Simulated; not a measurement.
# GdS2Ca, PBE: a self-consistent calculation at fixed positions

Program: an electronic-structure code (development build), plane waves with its own PAW datasets. The cell is a known structure type with other elements put in, then strained and with its atoms displaced. It was generated, and needn't be a real material.

## Input

Lengths are in Å, energies in eV and positions fractional. Keys for the starting density, mixing and convergence are left out.

```yaml
crystal:
  lattice:
    - [1.985771, 3.44633, -0.006923]
    - [-1.983145, 3.444814, -0.016943]
    - [-1.965409, 1.122171, 7.288463]
  atoms:
    - { symbol: Gd, position: [0.520325, 0.955297, 0.515824] }
    - { symbol: S, position: [0.228234, 0.568524, 0.726628] }
    - { symbol: S, position: [0.712492, 0.462064, 0.316435] }
    - { symbol: Ca, position: [0.973615, 0.037749, 0.982095] }
kpoints:
  mp_grid: { grid: [5, 6, 3], shift: [0.0, 0.0, 0.0] }
magnetization:
  spin_polarized: false
scf:
  occupations: { method: fermi_dirac }
  lower_state_search: "off"
hamiltonian:
  pseudopotentials: { kind: paw }
  xc: pbe
basis:
  ecutwfc: 420
```

## Result

- Free energy: -12953.7252 eV per cell, -3238.4313 eV per atom (its zero depends on the PAW datasets)
- Energy extrapolated to zero smearing: -12953.2984 eV per cell
- Valence electrons: 40
- k-points at the start of the run: 46
- Spin: not polarised

Electrons near each atom are the smooth valence density's integral over a sphere (radii in Å: Gd 1.40, S 1.32, Ca 1.40). The spheres may overlap, only waves up to 11 Å⁻¹ are summed, and the values aren't ionic charges.

| Atom | Electrons |
|---|---|
| Gd 1 | 15.99 |
| S 2 | 5.43 |
| S 3 | 5.39 |
| Ca 4 | 8.35 |

Long-wave Fourier components of the smooth valence density, as its integral over the cell times exp(-iG·r), in electrons:

| h k l | d, Å | Re | Im |
|---|---|---|---|
| 0 0 1 | 7.297 | -10.3 | 2.96 |
| 0 0 2 | 3.649 | 12.4 | 0.70 |
| 1 1 0 | 3.407 | -2.91 | -2.01 |
| 1 0 0 | 3.399 | -5.82 | 2.45 |
| 0 1 1 | 3.392 | -5.68 | -2.78 |
| 0 1 0 | 3.288 | 10.9 | 2.32 |
| 1 0 -1 | 3.281 | 11.8 | -1.88 |
| 1 1 1 | 3.280 | 11.2 | 1.15 |
| 1 1 -1 | 2.925 | 19.3 | 2.49 |
| 1 0 1 | 2.914 | 20.3 | -0.59 |
| 0 1 2 | 2.901 | 20.2 | -1.02 |
| 0 1 -1 | 2.714 | -1.61 | -5.28 |
| 1 0 -2 | 2.704 | -2.27 | 0.12 |
| 1 1 2 | 2.699 | -3.81 | 1.08 |

This state isn't known to be the ground state.
